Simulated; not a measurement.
# BeRu, PBE: a self-consistent calculation at fixed positions

Program: an electronic-structure code (development build), plane waves with its own PAW datasets. The cell is a known structure type with other elements put in, then strained and with its atoms displaced. It was generated, and needn't be a real material.

## Input

Lengths are in Å, energies in eV and positions fractional. Keys for the starting density, mixing and convergence are left out.

```yaml
crystal:
  lattice:
    - [2.829094, -0.019048, 0.041995]
    - [-0.019048, 2.870224, -0.020976]
    - [0.041995, -0.020976, 2.799191]
  atoms:
    - { symbol: Be, position: [0.543582, 0.521715, 0.511703] }
    - { symbol: Ru, position: [0.003093, 0.004879, 0.009649] }
kpoints:
  mp_grid: { grid: [6, 6, 6], shift: [0.5, 0.0, 0.5] }
magnetization:
  spin_polarized: false
scf:
  occupations: { method: cold, width: 0.0125 }
  lower_state_search: "off"
hamiltonian:
  pseudopotentials: { kind: paw }
  xc: pbe
basis:
  ecutwfc: 420
```

## Result

- Free energy: -5971.6834 eV per cell, -2985.8417 eV per atom (its zero depends on the PAW datasets)
- Energy extrapolated to zero smearing: -5971.6834 eV per cell
- Valence electrons: 18
- k-points at the start of the run: 108
- Spin: not polarised

Electrons near each atom are the smooth valence density's integral over a sphere (radii in Å: Be 1.31, Ru 1.40). The spheres may overlap, only waves up to 11 Å⁻¹ are summed, and the values aren't ionic charges.

| Atom | Electrons |
|---|---|
| Be 1 | 2.37 |
| Ru 2 | 15.27 |

Long-wave Fourier components of the smooth valence density, as its integral over the cell times exp(-iG·r), in electrons:

| h k l | d, Å | Re | Im |
|---|---|---|---|
| 0 1 0 | 2.870 | 8.71 | -0.20 |
| 1 0 0 | 2.828 | 8.61 | -0.01 |
| 0 0 1 | 2.798 | 8.49 | -0.51 |
| 1 -1 0 | 2.028 | 5.94 | 0.05 |
| 1 0 1 | 2.019 | 5.87 | -0.50 |
| 0 1 -1 | 2.018 | 5.89 | 0.17 |
| 1 1 0 | 2.001 | 5.77 | -0.32 |
| 0 1 1 | 1.989 | 5.70 | -0.53 |
| 1 0 -1 | 1.960 | 5.54 | 0.21 |
| 1 -1 1 | 1.667 | 4.11 | -0.21 |
| 1 1 1 | 1.636 | 3.93 | -0.46 |
| 1 1 -1 | 1.619 | 3.86 | 0.02 |
| 1 -1 -1 | 1.618 | 3.85 | 0.27 |
| 0 2 0 | 1.435 | 2.66 | -0.15 |

This state isn't known to be the ground state.
